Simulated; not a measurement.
# SSiC3N2H12, PBE: a self-consistent calculation at fixed positions

Program: an electronic-structure code (development build), plane waves with its own PAW datasets. The system is an isolated atom, molecule or cluster in a periodic box.

## Input

Lengths are in Å, energies in eV and positions fractional. Keys for the starting density, mixing and convergence are left out.

```yaml
crystal:
  lattice:
    - [16.479087, 0.0, 0.0]
    - [0.0, 14.356972, 0.0]
    - [0.0, 0.0, 17.395055]
  atoms:
    - { symbol: S, position: [0.560395898, 0.589366697, 0.468613197] }
    - { symbol: Si, position: [0.605775865, 0.491677609, 0.382421835] }
    - { symbol: C, position: [0.565602657, 0.507194644, 0.546349951] }
    - { symbol: C, position: [0.565771286, 0.563975511, 0.621832685] }
    - { symbol: "N", position: [0.500744787, 0.438153389, 0.543491097] }
    - { symbol: "N", position: [0.422706335, 0.479289447, 0.562041456] }
    - { symbol: C, position: [0.402435939, 0.456975626, 0.639726334] }
    - { symbol: H, position: [0.64585924, 0.544682118, 0.321231781] }
    - { symbol: H, position: [0.660912971, 0.430998017, 0.413152139] }
    - { symbol: H, position: [0.542974419, 0.441467681, 0.345144716] }
    - { symbol: H, position: [0.621422959, 0.471309709, 0.543354924] }
    - { symbol: H, position: [0.558256262, 0.515168503, 0.669897961] }
    - { symbol: H, position: [0.620060976, 0.601047453, 0.627403699] }
    - { symbol: H, position: [0.512062661, 0.610792247, 0.620342924] }
    - { symbol: H, position: [0.496327741, 0.408788997, 0.492786242] }
    - { symbol: H, position: [0.428342931, 0.550900127, 0.555521303] }
    - { symbol: H, position: [0.418456095, 0.389207753, 0.654970737] }
    - { symbol: H, position: [0.339087029, 0.466390525, 0.64960556] }
    - { symbol: H, position: [0.430065749, 0.505525102, 0.678768219] }
kpoints:
  mp_grid: { grid: [1, 1, 1], shift: [0.0, 0.0, 0.0] }
magnetization:
  spin_polarized: false
scf:
  occupations: { method: gaussian, width: 0.0364 }
  lower_state_search: "off"
hamiltonian:
  pseudopotentials: { kind: paw }
  xc: pbe
basis:
  ecutwfc: 420
```

## Result

- Free energy: -3249.4900 eV per cell, -171.0258 eV per atom (its zero depends on the PAW datasets)
- Energy extrapolated to zero smearing: -3249.4900 eV per cell
- Valence electrons: 44
- k-points at the start of the run: 1
- Spin: not polarised

Electrons near each atom are the smooth valence density's integral over a sphere (radii in Å: S 1.32, Si 1.40, C 1.06, N 1.02, H 0.66). The spheres may overlap, only waves up to 11 Å⁻¹ are summed, and the values aren't ionic charges.

| Atom | Electrons |
|---|---|
| S 1 | 5.61 |
| Si 2 | 4.20 |
| C 3 | 4.68 |
| C 4 | 4.64 |
| N 5 | 5.54 |
| N 6 | 5.51 |
| C 7 | 4.88 |
| H 8 | 0.73 |
| H 9 | 0.80 |
| H 10 | 0.77 |
| H 11 | 0.93 |
| H 12 | 0.87 |
| H 13 | 0.93 |
| H 14 | 0.86 |
| H 15 | 1.04 |
| H 16 | 0.94 |
| H 17 | 0.94 |
| H 18 | 0.91 |
| H 19 | 0.92 |

Long-wave Fourier components of the smooth valence density, as its integral over the cell times exp(-iG·r), in electrons:

| h k l | d, Å | Re | Im |
|---|---|---|---|
| 0 0 1 | 17.395 | -35.2 | 9.38 |
| 1 0 0 | 16.479 | -37.7 | 4.55 |
| 0 1 0 | 14.357 | -40.0 | 0.67 |
| 1 0 1 | 11.963 | 35.3 | -12.5 |
| 1 0 -1 | 11.963 | 25.6 | 4.62 |
| 0 1 1 | 11.073 | 32.3 | -9.32 |
| 0 1 -1 | 11.073 | 31.5 | 7.98 |
| 1 1 0 | 10.825 | 31.1 | -4.51 |
| 1 -1 0 | 10.825 | 37.2 | -3.15 |
| 1 1 1 | 9.191 | -30.1 | 10.3 |
| 1 1 -1 | 9.191 | -20.4 | -2.41 |
| 1 -1 1 | 9.191 | -34.2 | 12.1 |
| 1 -1 -1 | 9.191 | -25.5 | -6.76 |
| 0 0 2 | 8.697 | 15.7 | -13.5 |

This state isn't known to be the ground state.
